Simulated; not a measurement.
# Pb4Pd2, BLYP: a self-consistent calculation at fixed positions

Program: an electronic-structure code (development build), plane waves with its own PAW datasets. The cell is strained, with displaced atoms. It was generated, and needn't be a real material.

## Input

Lengths are in Å, energies in eV and positions fractional. Keys for the starting density, mixing and convergence are left out.

```yaml
crystal:
  lattice:
    - [-3.497449, 3.502526, 2.964709]
    - [3.518717, -3.451841, 2.930168]
    - [3.473693, 3.428085, -2.905196]
  atoms:
    - { symbol: Pb, position: [0.732078, 0.176334, 0.82068] }
    - { symbol: Pb, position: [0.172192, 0.329367, 0.475363] }
    - { symbol: Pb, position: [0.286896, 0.812993, 0.14692] }
    - { symbol: Pb, position: [0.824123, 0.687251, 0.475896] }
    - { symbol: Pd, position: [0.287216, 0.250246, 0.058592] }
    - { symbol: Pd, position: [0.755041, 0.780093, 0.045986] }
kpoints:
  mp_grid: { grid: [4, 4, 4], shift: [0.0, 0.5, 0.0] }
magnetization:
  spin_polarized: false
scf:
  occupations: { method: fermi_dirac, width: 0.0683 }
  lower_state_search: "off"
hamiltonian:
  pseudopotentials: { kind: paw }
  xc: blyp
basis:
  ecutwfc: 420
```

## Result

- Free energy: -61713.3999 eV per cell, -10285.5666 eV per atom (its zero depends on the PAW datasets)
- Energy extrapolated to zero smearing: -61713.3771 eV per cell
- Valence electrons: 92
- k-points at the start of the run: 32
- Spin: not polarised

Electrons near each atom are the smooth valence density's integral over a sphere (radii in Å: Pb 1.40, Pd 1.40). The spheres may overlap, only waves up to 11 Å⁻¹ are summed, and the values aren't ionic charges.

| Atom | Electrons |
|---|---|
| Pb 1 | 12.06 |
| Pb 2 | 12.12 |
| Pb 3 | 12.11 |
| Pb 4 | 12.14 |
| Pd 5 | 17.42 |
| Pd 6 | 17.39 |

Long-wave Fourier components of the smooth valence density, as the integral over the cell of the density times exp(-iG·r), in electrons:

| h k l | d, Å | Re | Im |
|---|---|---|---|
| 1 -1 0 | 4.939 | 22.0 | 1.64 |
| 0 0 1 | 4.905 | 18.6 | -11.9 |
| 1 0 0 | 4.528 | 2.98 | 0.70 |
| 0 1 0 | 4.523 | 2.43 | 0.50 |
| 1 0 -1 | 4.490 | 4.15 | -1.52 |
| 0 1 -1 | 4.452 | 1.05 | -0.10 |
| 1 -1 -1 | 3.496 | 9.43 | 9.29 |
| 1 -1 1 | 3.465 | 1.18 | -11.4 |
| 1 1 -1 | 2.947 | 4.71 | -6.86 |
| 0 1 1 | 2.769 | 20.4 | 1.90 |
| 2 -1 0 | 2.767 | 6.09 | 2.26 |
| 2 -1 -1 | 2.766 | -30.8 | 3.22 |
| 1 -2 0 | 2.763 | -15.7 | -0.10 |
| 1 0 1 | 2.762 | -21.6 | -0.17 |

This state isn't known to be the ground state.
